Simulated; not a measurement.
# B16Mo4Th4, PBE: a self-consistent calculation at fixed positions

Program: an electronic-structure code (development build), plane waves with its own PAW datasets. The cell is disordered. It was generated, and needn't be a real material.

## Input

Lengths are in Å, energies in eV and positions fractional. Keys for the starting density, mixing and convergence are left out.

```yaml
crystal:
  lattice:
    - [6.711746, -1.562018, -0.488507]
    - [0.633899, 6.140389, -0.251417]
    - [0.694985, 0.174297, 6.784068]
  atoms:
    - { symbol: B, position: [0.04011, 0.447374, 0.328346] }
    - { symbol: B, position: [0.076278, 0.62611, 0.11273] }
    - { symbol: B, position: [0.871033, 0.217296, 0.283795] }
    - { symbol: B, position: [0.676872, 0.85778, 0.867111] }
    - { symbol: Mo, position: [0.627183, 0.143112, 0.090978] }
    - { symbol: Mo, position: [0.741557, 0.593603, 0.036459] }
    - { symbol: Mo, position: [0.379984, 0.910006, 0.871196] }
    - { symbol: Mo, position: [0.273496, 0.272808, 0.735738] }
    - { symbol: B, position: [0.191476, 0.384227, 0.122762] }
    - { symbol: B, position: [0.56771, 0.024741, 0.396938] }
    - { symbol: B, position: [0.940933, 0.368437, 0.073266] }
    - { symbol: B, position: [0.010102, 0.438605, 0.621315] }
    - { symbol: B, position: [0.434025, 0.451757, 0.032568] }
    - { symbol: B, position: [0.360137, 0.09177, 0.275264] }
    - { symbol: B, position: [0.765058, 0.88124, 0.28256] }
    - { symbol: B, position: [0.93194, 0.696937, 0.773485] }
    - { symbol: B, position: [0.501316, 0.635443, 0.231306] }
    - { symbol: B, position: [0.107319, 0.528613, 0.853842] }
    - { symbol: B, position: [0.853793, 0.366618, 0.828774] }
    - { symbol: B, position: [0.119967, 0.014052, 0.360411] }
    - { symbol: Th, position: [0.274623, 0.71514, 0.500132] }
    - { symbol: Th, position: [0.690567, 0.543292, 0.523979] }
    - { symbol: Th, position: [0.860086, 0.050133, 0.602487] }
    - { symbol: Th, position: [0.01193, 0.995855, 0.022165] }
kpoints:
  mp_grid: { grid: [3, 3, 3], shift: [0.0, 0.5, 0.5] }
magnetization:
  spin_polarized: false
scf:
  occupations: { method: methfessel_paxton, width: 0.1752 }
  lower_state_search: "off"
hamiltonian:
  pseudopotentials: { kind: paw }
  xc: pbe
basis:
  ecutwfc: 420
```

## Result

- Free energy: -75235.7913 eV per cell, -3134.8246 eV per atom (its zero depends on the PAW datasets)
- Energy extrapolated to zero smearing: -75235.7930 eV per cell
- Valence electrons: 152
- k-points at the start of the run: 14
- Spin: not polarised

Electrons near each atom are the smooth valence density's integral over a sphere (radii in Å: B 1.15, Mo 1.40, Th 1.40). The spheres may overlap, only waves up to 11 Å⁻¹ are summed, and the values aren't ionic charges.

| Atom | Electrons |
|---|---|
| B 1 | 3.21 |
| B 2 | 3.26 |
| B 3 | 3.35 |
| B 4 | 3.16 |
| Mo 5 | 13.06 |
| Mo 6 | 13.46 |
| Mo 7 | 12.84 |
| Mo 8 | 12.72 |
| B 9 | 3.22 |
| B 10 | 3.02 |
| B 11 | 3.83 |
| B 12 | 3.37 |
| B 13 | 2.91 |
| B 14 | 2.91 |
| B 15 | 3.01 |
| B 16 | 3.19 |
| B 17 | 2.97 |
| B 18 | 3.25 |
| B 19 | 3.32 |
| B 20 | 2.97 |
| Th 21 | 8.93 |
| Th 22 | 8.82 |
| Th 23 | 9.15 |
| Th 24 | 9.22 |

Long-wave Fourier components of the smooth valence density, as its integral over the cell times exp(-iG·r), in electrons:

| h k l | d, Å | Re | Im |
|---|---|---|---|
| 1 0 0 | 6.855 | 1.08 | 7.72 |
| 0 0 1 | 6.820 | 18.3 | 7.00 |
| 0 1 0 | 6.132 | 5.04 | -1.62 |
| 1 0 1 | 4.890 | 10.5 | 8.94 |
| 1 -1 0 | 4.876 | -2.96 | -1.46 |
| 1 0 -1 | 4.781 | -18.5 | 6.20 |
| 0 1 -1 | 4.564 | 4.19 | -3.71 |
| 0 1 1 | 4.556 | 5.77 | -1.31 |
| 1 1 0 | 4.316 | -6.96 | -7.65 |
| 1 -1 1 | 3.999 | -3.15 | -4.80 |
| 1 -1 -1 | 3.934 | -2.46 | -15.4 |
| 1 1 1 | 3.668 | -4.05 | -11.0 |
| 1 1 -1 | 3.626 | -13.0 | 7.49 |
| 2 0 0 | 3.428 | -15.0 | 3.41 |

This state isn't known to be the ground state.
